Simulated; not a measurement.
# Na4Mg2C4O12, a composed functional: a self-consistent calculation at fixed positions

Program: an electronic-structure code (development build), plane waves with its own PAW datasets. The cell is a slab in vacuum. It was generated, and needn't be a real material.

## Input

Lengths are in Å, energies in eV and positions fractional. Keys for the starting density, mixing and convergence are left out.

```yaml
crystal:
  lattice:
    - [6.023144, 0.0, 0.0]
    - [-1.939365, -4.437171, 0.0]
    - [0.0, 0.0, 24.66412494]
  atoms:
    - { symbol: Na, position: [0.522707, 0.401709, 0.41130961] }
    - { symbol: Na, position: [0.324608, 0.798503, 0.57834779] }
    - { symbol: Na, position: [0.384587, 0.817429, 0.34463011] }
    - { symbol: Na, position: [0.193557, 0.215237, 0.5083916] }
    - { symbol: Mg, position: [0.950036, 0.09565, 0.37959375] }
    - { symbol: Mg, position: [0.759063, 0.505662, 0.54353431] }
    - { symbol: C, position: [0.613486, 0.945086, 0.47519461] }
    - { symbol: C, position: [0.41968, 0.329886, 0.6418923] }
    - { symbol: C, position: [0.103287, 0.687888, 0.44611322] }
    - { symbol: C, position: [0.907147, 0.080786, 0.61096178] }
    - { symbol: O, position: [0.765649, 0.314605, 0.34707141] }
    - { symbol: O, position: [0.571214, 0.726906, 0.51006026] }
    - { symbol: O, position: [0.596918, 0.177381, 0.4889838] }
    - { symbol: O, position: [0.401487, 0.588074, 0.65139739] }
    - { symbol: O, position: [0.666399, 0.899564, 0.42736669] }
    - { symbol: O, position: [0.473355, 0.300659, 0.59223851] }
    - { symbol: O, position: [0.146496, 0.893426, 0.40976925] }
    - { symbol: O, position: [0.951895, 0.29107, 0.57691882] }
    - { symbol: O, position: [0.114929, 0.442633, 0.43364655] }
    - { symbol: O, position: [0.925257, 0.840402, 0.60035411] }
    - { symbol: O, position: [0.048905, 0.728113, 0.49341947] }
    - { symbol: O, position: [0.858391, 0.129057, 0.65536989] }
kpoints:
  mp_grid: { grid: [3, 4, 1], shift: [0.0, 0.0, 0.0] }
magnetization:
  spin_polarized: false
scf:
  occupations: { method: methfessel_paxton, width: 0.0105 }
  lower_state_search: "off"
hamiltonian:
  pseudopotentials: { kind: paw }
  xc: { exchange: rpbe, correlation: pbe }
efield:
  axis: 3
  dipole_correction: true
basis:
  ecutwfc: 420
```

## Result

- Free energy: -17649.4178 eV per cell, -802.2463 eV per atom (its zero depends on the PAW datasets)
- Energy extrapolated to zero smearing: -17649.4176 eV per cell
- Valence electrons: 144
- k-points at the start of the run: 7
- Spin: not polarised

Electrons near each atom are the smooth valence density's integral over a sphere (radii in Å: Na 1.40, Mg 1.40, C 1.06, O 0.95). The spheres may overlap, only waves up to 11 Å⁻¹ are summed, and the values aren't ionic charges.

| Atom | Electrons |
|---|---|
| Na 1 | 8.42 |
| Na 2 | 8.41 |
| Na 3 | 8.24 |
| Na 4 | 8.44 |
| Mg 5 | 9.60 |
| Mg 6 | 9.82 |
| C 7 | 6.30 |
| C 8 | 4.80 |
| C 9 | 6.26 |
| C 10 | 6.76 |
| O 11 | 5.52 |
| O 12 | 6.00 |
| O 13 | 6.13 |
| O 14 | 5.75 |
| O 15 | 6.07 |
| O 16 | 5.96 |
| O 17 | 6.04 |
| O 18 | 6.05 |
| O 19 | 6.06 |
| O 20 | 6.04 |
| O 21 | 6.08 |
| O 22 | 5.99 |

Long-wave Fourier components of the smooth valence density, as its integral over the cell times exp(-iG·r), in electrons:

| h k l | d, Å | Re | Im |
|---|---|---|---|
| 0 0 1 | 24.664 | -118 | -1.84 |
| 0 0 2 | 12.332 | 58.3 | 2.03 |
| 0 0 3 | 8.221 | -0.83 | -0.27 |
| 0 0 4 | 6.166 | -25.9 | -2.30 |
| 1 0 0 | 5.519 | -0.94 | 4.15 |
| 1 0 1 | 5.386 | -0.35 | -3.23 |
| 1 0 -1 | 5.386 | 0.15 | -2.87 |
| 1 0 2 | 5.037 | 2.65 | 1.46 |
| 1 0 -2 | 5.037 | 0.66 | 0.03 |
| 0 0 5 | 4.933 | 20.2 | 4.09 |
| 1 0 3 | 4.582 | -3.09 | -0.37 |
| 1 0 -3 | 4.582 | 1.47 | 1.91 |
| 0 1 0 | 4.437 | 3.13 | -3.90 |
| 1 -1 0 | 4.432 | -2.68 | 7.62 |

This state isn't known to be the ground state.
